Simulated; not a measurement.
# Fe2V4O8, PBE +U: a self-consistent calculation at fixed positions

Program: an electronic-structure code (development build), plane waves with its own PAW datasets. The cell is strained, with displaced atoms. It was generated, and needn't be a real material.

## Input

Lengths are in Å, energies in eV and positions fractional. Keys for the starting density, mixing and convergence are left out.

```yaml
crystal:
  lattice:
    - [-0.04266, 4.368664, 4.297479]
    - [4.276172, -0.025442, 4.28026]
    - [4.261862, 4.337135, -0.011132]
  atoms:
    - { symbol: Fe, position: [0.998378, 0.002556, 0.014179] }
    - { symbol: Fe, position: [0.239869, 0.238607, 0.262427] }
    - { symbol: V, position: [0.640946, 0.614549, 0.620003] }
    - { symbol: V, position: [0.143702, 0.600292, 0.635343] }
    - { symbol: V, position: [0.607558, 0.66048, 0.113553] }
    - { symbol: V, position: [0.653794, 0.139539, 0.607324] }
    - { symbol: O, position: [0.34523, 0.416742, 0.39001] }
    - { symbol: O, position: [0.42499, 0.864959, 0.857229] }
    - { symbol: O, position: [0.392259, 0.382316, 0.847879] }
    - { symbol: O, position: [0.883479, 0.380597, 0.887793] }
    - { symbol: O, position: [0.8491, 0.376403, 0.386669] }
    - { symbol: O, position: [0.857839, 0.882339, 0.884233] }
    - { symbol: O, position: [0.359539, 0.862536, 0.379506] }
    - { symbol: O, position: [0.85378, 0.856924, 0.423781] }
kpoints:
  mp_grid: { grid: [4, 4, 4], shift: [0.0, 0.0, 0.5] }
magnetization:
  spin_polarized: true
scf:
  occupations: { method: fermi_dirac }
hamiltonian:
  pseudopotentials: { kind: paw }
  xc: pbe
  hubbard:
    projectors: all-electron-ortho-atomic
    sites:
      - { species: Fe, l: d, u_eff: 3.69 }
      - { species: V, l: d, u_eff: 5.52 }
basis:
  ecutwfc: 420
```

## Result

- Free energy: -25140.3762 eV per cell, -1795.7412 eV per atom (its zero depends on the PAW datasets)
- Energy extrapolated to zero smearing: -25140.3761 eV per cell
- Valence electrons: 132
- k-points at the start of the run: 32
- Spin: collinear
- Total spin moment of the cell: about -4.0 μB

Electrons near each atom are the smooth valence density's integral over a sphere (radii in Å: Fe 1.40, V 1.40, O 0.95). The spheres may overlap, only waves up to 11 Å⁻¹ are summed, and the values aren't ionic charges. The spin moments are the program's own, from other spheres that don't overlap.

| Atom | Electrons | Spin moment, μB |
|---|---|---|
| Fe 1 | 15.69 | -3.18 |
| Fe 2 | 15.71 | -3.17 |
| V 3 | 12.34 | -1.57 |
| V 4 | 12.61 | 1.44 |
| V 5 | 12.43 | 1.50 |
| V 6 | 12.53 | 1.46 |
| O 7 | 5.76 | -0.06 |
| O 8 | 5.75 | -0.03 |
| O 9 | 5.76 | -0.02 |
| O 10 | 5.74 | -0.05 |
| O 11 | 5.82 | -0.04 |
| O 12 | 5.74 | -0.06 |
| O 13 | 5.78 | -0.04 |
| O 14 | 5.77 | -0.03 |

Long-wave Fourier components of the smooth valence density, as the integral over the cell of the density times exp(-iG·r), in electrons:

| h k l | d, Å | Re | Im |
|---|---|---|---|
| 1 0 0 | 5.019 | -1.51 | 3.69 |
| 0 1 0 | 4.992 | -2.73 | 2.40 |
| 0 0 1 | 4.971 | -4.69 | 2.61 |
| 1 1 1 | 4.954 | -6.76 | -3.73 |
| 1 0 1 | 4.365 | -3.02 | -0.88 |
| 1 1 0 | 4.294 | 0.55 | -2.05 |
| 0 1 1 | 4.290 | 4.29 | -1.67 |
| 1 -1 0 | 3.080 | 22.6 | 8.02 |
| 2 1 1 | 3.063 | 22.8 | 0.54 |
| 0 1 -1 | 3.059 | 23.5 | 6.53 |
| 1 0 -1 | 3.045 | 23.2 | 2.27 |
| 1 1 2 | 3.040 | 23.0 | -2.43 |
| 1 2 1 | 3.025 | 23.2 | 2.78 |
| 2 0 1 | 2.636 | 29.2 | 18.0 |

This state isn't known to be the ground state.
